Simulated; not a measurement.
# Ni5La2B4, a composed functional +U: a self-consistent calculation at fixed positions

Program: an electronic-structure code (development build), plane waves with its own PAW datasets. The cell is a slab in vacuum. It was generated, and needn't be a real material.

## Input

Lengths are in Å, energies in eV and positions fractional. Keys for the starting density, mixing and convergence are left out.

```yaml
crystal:
  lattice:
    - [5.568787, 0.0, 0.0]
    - [2.816938, -5.854645, 0.0]
    - [0.0, 0.0, 21.47290019]
  atoms:
    - { symbol: Ni, position: [0.226207, 0.880317, 0.42089837] }
    - { symbol: Ni, position: [0.566135, 0.243786, 0.51813177] }
    - { symbol: Ni, position: [0.063457, 0.273372, 0.51979682] }
    - { symbol: Ni, position: [0.752642, 0.880554, 0.42801627] }
    - { symbol: La, position: [0.561103, 0.776493, 0.54838665] }
    - { symbol: La, position: [0.776608, 0.332136, 0.39584779] }
    - { symbol: B, position: [0.906851, 0.949636, 0.49667352] }
    - { symbol: B, position: [0.347374, 0.203066, 0.44686594] }
    - { symbol: B, position: [0.755004, 0.313621, 0.60415221] }
    - { symbol: B, position: [0.935149, 0.998075, 0.57404454] }
    - { symbol: Ni, position: [0.149507, 0.5607, 0.47040189] }
kpoints:
  mp_grid: { grid: [4, 3, 1], shift: [0.5, 0.0, 0.0] }
magnetization:
  spin_polarized: false
scf:
  occupations: { method: gaussian, width: 0.146 }
  lower_state_search: "off"
hamiltonian:
  pseudopotentials: { kind: paw }
  xc: { exchange: pbe, correlation: lyp }
  hubbard:
    projectors: all-electron-ortho-atomic
    sites: [{ species: Ni, l: d, u: 7.36, j: 0.47 }]
efield:
  axis: 3
  dipole_correction: true
basis:
  ecutwfc: 420
```

## Result

- Free energy: -42293.5124 eV per cell, -3844.8648 eV per atom (its zero depends on the PAW datasets)
- Energy extrapolated to zero smearing: -42293.4747 eV per cell
- Valence electrons: 124
- k-points at the start of the run: 6
- Spin: not polarised

Electrons near each atom are the smooth valence density's integral over a sphere (radii in Å: Ni 1.38, La 1.40, B 1.15). The spheres may overlap, only waves up to 11 Å⁻¹ are summed, and the values aren't ionic charges.

| Atom | Electrons |
|---|---|
| Ni 1 | 17.51 |
| Ni 2 | 17.93 |
| Ni 3 | 17.66 |
| Ni 4 | 17.85 |
| La 5 | 8.07 |
| La 6 | 8.09 |
| B 7 | 3.01 |
| B 8 | 2.53 |
| B 9 | 2.29 |
| B 10 | 2.69 |
| Ni 11 | 17.73 |

Eigenvalues of the Hubbard occupation matrices (for one spin):

- Ni 1 3d: 0.88 0.91 0.92 0.93 0.94
- Ni 2 3d: 0.84 0.89 0.91 0.93 0.94
- Ni 3 3d: 0.85 0.89 0.91 0.94 0.95
- Ni 4 3d: 0.85 0.90 0.92 0.93 0.94
- Ni 11 3d: 0.86 0.87 0.92 0.94 0.95

Long-wave Fourier components of the smooth valence density, as its integral over the cell times exp(-iG·r), in electrons:

| h k l | d, Å | Re | Im |
|---|---|---|---|
| 0 0 1 | 21.473 | -114 | -16.6 |
| 0 0 2 | 10.736 | 89.3 | 27.5 |
| 0 0 3 | 7.158 | -57.1 | -29.6 |
| 0 1 0 | 5.855 | 9.13 | -7.00 |
| 0 1 1 | 5.649 | 2.51 | 2.08 |
| 0 1 -1 | 5.649 | -17.0 | 13.4 |
| 0 0 4 | 5.368 | 27.0 | 23.1 |
| 0 1 2 | 5.140 | -16.6 | -0.44 |
| 0 1 -2 | 5.140 | 20.4 | -20.0 |
| 1 1 0 | 5.040 | 0.57 | 10.9 |
| 1 0 0 | 5.018 | 9.80 | -0.56 |
| 1 1 1 | 4.907 | 4.18 | -14.3 |
| 1 1 -1 | 4.907 | -1.60 | -9.52 |
| 1 0 1 | 4.886 | -11.1 | -1.99 |

This state isn't known to be the ground state.
